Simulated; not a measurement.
# TmPr2Co3, LDA: a self-consistent calculation at fixed positions

Program: an electronic-structure code (development build), plane waves with its own PAW datasets. The cell is a known structure type with other elements put in, at an estimated volume. It was generated, and needn't be a real material.

## Input

Lengths are in Å, energies in eV and positions fractional. Keys for the starting density, mixing and convergence are left out.

```yaml
crystal:
  lattice:
    - [2.98739144, 5.17431061, 0.0]
    - [-2.98739144, 5.17431061, 0.0]
    - [0.0, 0.0, 3.61407946]
  atoms:
    - { symbol: Tm, position: [0.0, 0.0, 0.0] }
    - { symbol: Pr, position: [0.3333, 0.3334, 0.0] }
    - { symbol: Pr, position: [0.6666, 0.6667, 0.0] }
    - { symbol: Co, position: [0.5, 0.5, 0.5] }
    - { symbol: Co, position: [0.5, 0.0, 0.5] }
    - { symbol: Co, position: [0.0, 0.5, 0.5] }
kpoints:
  mp_grid: { grid: [4, 4, 5], shift: [0.0, 0.0, 0.0] }
magnetization:
  spin_polarized: false
scf:
  occupations: { method: fermi_dirac }
  lower_state_search: "off"
hamiltonian:
  pseudopotentials: { kind: paw }
  xc: lda
basis:
  ecutwfc: 420
```

## Result

- Free energy: -41374.2868 eV per cell, -6895.7145 eV per atom (its zero depends on the PAW datasets)
- Energy extrapolated to zero smearing: -41373.8733 eV per cell
- Valence electrons: 100
- k-points at the start of the run: 21
- Spin: not polarised

Electrons near each atom are the smooth valence density's integral over a sphere (radii in Å: Tm 1.40, Pr 1.40, Co 1.39). The spheres may overlap, only waves up to 11 Å⁻¹ are summed, and the values aren't ionic charges.

| Atom | Electrons |
|---|---|
| Tm 1 | 20.79 |
| Pr 2 | 11.13 |
| Pr 3 | 11.13 |
| Co 4 | 16.96 |
| Co 5 | 16.96 |
| Co 6 | 16.96 |

Long-wave Fourier components of the smooth valence density, as its integral over the cell times exp(-iG·r), in electrons:

| h k l | d, Å | Re | Im |
|---|---|---|---|
| 1 0 0 | 5.174 | -5.08 | 0.00 |
| 0 1 0 | 5.174 | -5.08 | 0.00 |
| 1 1 0 | 5.174 | -5.08 | 0.00 |
| 0 0 1 | 3.614 | -9.82 | 0.00 |
| 1 -1 0 | 2.987 | 14.2 | 0.01 |
| 2 1 0 | 2.987 | 14.2 | 0.00 |
| 1 2 0 | 2.987 | 14.2 | 0.00 |
| 0 1 1 | 2.963 | 22.7 | 0.00 |
| 0 1 -1 | 2.963 | 22.7 | 0.00 |
| 1 0 1 | 2.963 | 22.7 | 0.00 |
| 1 0 -1 | 2.963 | 22.7 | 0.00 |
| 1 1 1 | 2.963 | 22.7 | 0.00 |
| 1 1 -1 | 2.963 | 22.7 | 0.00 |
| 2 0 0 | 2.587 | 44.7 | 0.00 |

This state isn't known to be the ground state.
